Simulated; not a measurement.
# RbN, r2SCAN: a self-consistent calculation at fixed positions

Program: an electronic-structure code (development build), plane waves with its own PAW datasets. The cell is a known structure type with other elements put in, at an estimated volume. It was generated, and needn't be a real material.

## Input

Lengths are in Å, energies in eV and positions fractional. Keys for the starting density, mixing and convergence are left out.

```yaml
crystal:
  lattice:
    - [3.783459, 0.0, 0.0]
    - [0.0, 3.783459, 0.0]
    - [0.0, 0.0, 3.783459]
  atoms:
    - { symbol: Rb, position: [0.0, 0.0, 0.0] }
    - { symbol: "N", position: [0.5, 0.5, 0.5] }
kpoints:
  mp_grid: { grid: [5, 5, 5], shift: [0.0, 0.0, 0.0] }
magnetization:
  spin_polarized: false
scf:
  occupations: { method: methfessel_paxton, width: 0.0978 }
  lower_state_search: "off"
hamiltonian:
  pseudopotentials: { kind: paw }
  xc: r2scan
basis:
  ecutwfc: 500
```

## Result

- Free energy: -3658.9470 eV per cell, -1829.4735 eV per atom (its zero depends on the PAW datasets)
- Energy extrapolated to zero smearing: -3658.9447 eV per cell
- Valence electrons: 14
- k-points at the start of the run: 10
- Spin: not polarised

Electrons near each atom are the smooth valence density's integral over a sphere (radii in Å: Rb 1.40, N 1.02). The spheres may overlap, only waves up to 11 Å⁻¹ are summed, and the values aren't ionic charges.

| Atom | Electrons |
|---|---|
| Rb 1 | 7.46 |
| N 2 | 4.24 |

Long-wave Fourier components of the smooth valence density, as its integral over the cell times exp(-iG·r), in electrons:

| h k l | d, Å | Re | Im |
|---|---|---|---|
| 0 0 1 | 3.784 | 1.38 | 0.00 |
| 0 1 0 | 3.784 | 1.38 | 0.00 |
| 1 0 0 | 3.784 | 1.38 | 0.00 |
| 0 1 1 | 2.675 | 6.45 | 0.00 |
| 0 1 -1 | 2.675 | 6.45 | 0.00 |
| 1 0 1 | 2.675 | 6.45 | 0.00 |
| 1 0 -1 | 2.675 | 6.45 | 0.00 |
| 1 1 0 | 2.675 | 6.45 | 0.00 |
| 1 -1 0 | 2.675 | 6.45 | 0.00 |
| 1 1 1 | 2.184 | 0.20 | 0.00 |
| 1 1 -1 | 2.184 | 0.20 | 0.00 |
| 1 -1 1 | 2.184 | 0.20 | 0.00 |
| 1 -1 -1 | 2.184 | 0.20 | 0.00 |
| 0 0 2 | 1.892 | 3.23 | 0.00 |

This state isn't known to be the ground state.
